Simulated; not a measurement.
# Ni2S2, a composed functional: a self-consistent calculation at fixed positions

Program: an electronic-structure code (development build), plane waves with its own PAW datasets. The cell is a known structure type with other elements put in, at an estimated volume. It was generated, and needn't be a real material.

## Input

Lengths are in Å, energies in eV and positions fractional. Keys for the starting density, mixing and convergence are left out.

```yaml
crystal:
  lattice:
    - [1.962012, 3.3983, 0.0]
    - [-1.962012, 3.3983, 0.0]
    - [0.0, 0.0, 6.363517]
  atoms:
    - { symbol: Ni, position: [0.33333, 0.33334, 0.0], spin: 2.0 }
    - { symbol: Ni, position: [0.66666, 0.66667, 0.5], spin: -2.0 }
    - { symbol: S, position: [0.33333, 0.33334, 0.385], spin: 0.0 }
    - { symbol: S, position: [0.66666, 0.66667, 0.885], spin: 0.0 }
kpoints:
  mp_grid: { grid: [5, 5, 3], shift: [0, 0, 0] }
magnetization:
  spin_polarized: true
scf:
  occupations: { method: fermi_dirac, width: 0.0144 }
hamiltonian:
  pseudopotentials: { kind: paw }
  xc: { exchange: pbe, correlation: pbe, exx: { coeff: 0.083 } }
basis:
  ecutwfc: 420
```

## Result

- Free energy: -13482.8765 eV per cell, -3370.7191 eV per atom (its zero depends on the PAW datasets)
- Energy extrapolated to zero smearing: -13482.8752 eV per cell
- Valence electrons: 48
- k-points at the start of the run: 12
- Spin: collinear
- Total spin moment of the cell: about 0.0 μB

Electrons near each atom are the smooth valence density's integral over a sphere (radii in Å: Ni 1.38, S 1.32). The spheres may overlap, only waves up to 11 Å⁻¹ are summed, and the values aren't ionic charges. The spin moments are the program's own, from other spheres that don't overlap.

| Atom | Electrons | Spin moment, μB |
|---|---|---|
| Ni 1 | 17.24 | 1.32 |
| Ni 2 | 17.24 | -1.32 |
| S 3 | 5.31 | -0.15 |
| S 4 | 5.31 | 0.15 |

Long-wave Fourier components of the smooth valence density, as the integral over the cell of the density times exp(-iG·r), in electrons:

| h k l | d, Å | Re | Im |
|---|---|---|---|
| 0 1 0 | 3.398 | -17.3 | 0.00 |
| 1 0 0 | 3.398 | -17.3 | 0.00 |
| 1 1 0 | 3.398 | -17.3 | 0.00 |
| 0 0 2 | 3.182 | 28.5 | 5.65 |
| 0 1 1 | 2.998 | -3.00 | -20.0 |
| 0 1 -1 | 2.998 | 3.00 | -20.0 |
| 1 0 1 | 2.998 | -3.00 | -20.0 |
| 1 0 -1 | 2.998 | 3.00 | -20.0 |
| 1 1 1 | 2.998 | 3.00 | 20.0 |
| 1 1 -1 | 2.998 | -3.00 | 20.0 |
| 0 1 2 | 2.323 | -11.9 | -1.38 |
| 0 1 -2 | 2.323 | -11.9 | 1.38 |
| 1 0 2 | 2.323 | -11.9 | -1.38 |
| 1 0 -2 | 2.323 | -11.9 | 1.38 |

This state isn't known to be the ground state.
